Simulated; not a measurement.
# BeNbF6, PBE with spin-orbit coupling: a self-consistent calculation at fixed positions

Program: an electronic-structure code (development build), plane waves with its own PAW datasets. The cell is a known structure type with other elements put in, then strained and with its atoms displaced. It was generated, and needn't be a real material.

## Input

Lengths are in Å, energies in eV and positions fractional. Keys for the starting density, mixing and convergence are left out.

```yaml
crystal:
  lattice:
    - [5.113525, 0.00276, 0.002088]
    - [-2.554372, 4.427119, 0.005701]
    - [0.000268, -2.945388, 4.563625]
  atoms:
    - { symbol: Be, position: [0.503901, 0.996831, 0.509831] }
    - { symbol: Nb, position: [0.974498, 0.045694, 0.007107], spin: 1, spin_axis: [5.0e-05, -0.54227, 0.8402] }
    - { symbol: F, position: [0.355528, 0.517814, 0.234638] }
    - { symbol: F, position: [0.733949, 0.124626, 0.254855] }
    - { symbol: F, position: [0.159585, 0.906248, 0.250852] }
    - { symbol: F, position: [0.666544, 0.552539, 0.760346] }
    - { symbol: F, position: [0.239919, 0.895913, 0.746914] }
    - { symbol: F, position: [0.867811, 0.107075, 0.737779] }
kpoints:
  mp_grid: { grid: [4, 5, 4], shift: [0.5, 0.5, 0.5] }
magnetization:
  noncollinear: true
  spin_orbit: true
scf:
  occupations: { method: fermi_dirac }
hamiltonian:
  pseudopotentials: { kind: paw_fr }
  xc: pbe
basis:
  ecutwfc: 420
```

## Result

- Free energy: -9501.0352 eV per cell, -1187.6294 eV per atom (its zero depends on the PAW datasets)
- Energy extrapolated to zero smearing: -9500.9629 eV per cell
- Valence electrons: 57
- k-points at the start of the run: 80
- Spin: spinor wavefunctions
- Total spin moment of the cell: about (-0.2, -0.3, 0.9) μB

Electrons near each atom are the smooth valence density's integral over a sphere (radii in Å: Be 1.31, Nb 1.40, F 0.96). The spheres may overlap, only waves up to 11 Å⁻¹ are summed, and the values aren't ionic charges. The spin moments are the program's own, under a smooth weight round each atom that overlaps its neighbours', so an atom can show some of a neighbour's spin and they needn't add up to the total.

| Atom | Electrons | Spin moment (x, y, z), μB |
|---|---|---|
| Be 1 | 1.81 | 0.00, -0.01, 0.02 |
| Nb 2 | 12.48 | -0.11, -0.21, 0.59 |
| F 3 | 6.77 | -0.01, -0.03, 0.06 |
| F 4 | 6.78 | -0.02, -0.03, 0.10 |
| F 5 | 6.70 | -0.01, -0.01, 0.04 |
| F 6 | 6.77 | -0.01, -0.03, 0.07 |
| F 7 | 6.71 | -0.01, -0.01, 0.04 |
| F 8 | 6.84 | -0.02, -0.04, 0.11 |

Long-wave Fourier components of the smooth valence density, as its integral over the cell times exp(-iG·r), in electrons:

| h k l | d, Å | Re | Im |
|---|---|---|---|
| 0 0 1 | 4.568 | 8.55 | -0.41 |
| 1 0 0 | 4.218 | 8.30 | 1.06 |
| 1 -1 0 | 4.213 | 7.12 | 3.61 |
| 0 1 -1 | 4.210 | 8.36 | -2.07 |
| 0 1 0 | 3.724 | 15.3 | -0.50 |
| 1 0 -1 | 3.717 | 14.9 | -1.24 |
| 1 -1 1 | 3.717 | 14.5 | 6.10 |
| 1 0 1 | 2.713 | -0.97 | 2.41 |
| 1 -1 -1 | 2.710 | 1.13 | -0.08 |
| 0 1 -2 | 2.706 | 0.19 | -2.43 |
| 1 1 -1 | 2.558 | -7.66 | 1.58 |
| 2 -1 0 | 2.557 | -7.35 | 2.79 |
| 1 -2 1 | 2.556 | -8.92 | 0.74 |
| 0 1 1 | 2.334 | 1.78 | -0.88 |

This state isn't known to be the ground state.
